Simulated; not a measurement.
# PdF3, revPBE: a self-consistent calculation at fixed positions

Program: an electronic-structure code (development build), plane waves with its own PAW datasets. The cell is a known structure type with other elements put in, at an estimated volume. It was generated, and needn't be a real material.

## Input

Lengths are in Å, energies in eV and positions fractional. Keys for the starting density, mixing and convergence are left out.

```yaml
crystal:
  lattice:
    - [0.0, 2.63808992, 2.63808992]
    - [2.63808992, 0.0, 2.63808992]
    - [2.63808992, 2.63808992, 0.0]
  atoms:
    - { symbol: Pd, position: [0.0, 0.0, 0.0] }
    - { symbol: F, position: [0.5, 0.5, 0.5] }
    - { symbol: F, position: [0.25, 0.25, 0.25] }
    - { symbol: F, position: [0.75, 0.75, 0.75] }
kpoints:
  mp_grid: { grid: [6, 6, 6], shift: [0.0, 0.0, 0.0] }
magnetization:
  spin_polarized: false
scf:
  occupations: { method: fermi_dirac }
  lower_state_search: "off"
hamiltonian:
  pseudopotentials: { kind: paw }
  xc: revpbe
basis:
  ecutwfc: 420
```

## Result

- Free energy: -9400.6670 eV per cell, -2350.1667 eV per atom (its zero depends on the PAW datasets)
- Energy extrapolated to zero smearing: -9400.5536 eV per cell
- Valence electrons: 39
- k-points at the start of the run: 16
- Spin: not polarised

Electrons near each atom are the smooth valence density's integral over a sphere (radii in Å: Pd 1.40, F 0.96). The spheres may overlap, only waves up to 11 Å⁻¹ are summed, and the values aren't ionic charges.

| Atom | Electrons |
|---|---|
| Pd 1 | 16.73 |
| F 2 | 6.63 |
| F 3 | 6.62 |
| F 4 | 6.62 |

Long-wave Fourier components of the smooth valence density, as the integral over the cell of the density times exp(-iG·r), in electrons:

| h k l | d, Å | Re | Im |
|---|---|---|---|
| 0 0 1 | 3.046 | 6.08 | 0.00 |
| 0 1 0 | 3.046 | 6.08 | 0.00 |
| 1 0 0 | 3.046 | 6.08 | 0.00 |
| 1 1 1 | 3.046 | 6.08 | 0.00 |
| 0 1 1 | 2.638 | 5.38 | 0.00 |
| 1 0 1 | 2.638 | 5.38 | 0.00 |
| 1 1 0 | 2.638 | 5.38 | 0.00 |
| 0 1 -1 | 1.865 | 17.6 | 0.00 |
| 1 0 -1 | 1.865 | 17.6 | 0.00 |
| 1 1 2 | 1.865 | 17.6 | 0.00 |
| 1 2 1 | 1.865 | 17.6 | 0.00 |
| 1 -1 0 | 1.865 | 17.6 | 0.00 |
| 2 1 1 | 1.865 | 17.6 | 0.00 |
| 0 1 2 | 1.591 | 2.00 | 0.00 |

This state isn't known to be the ground state.
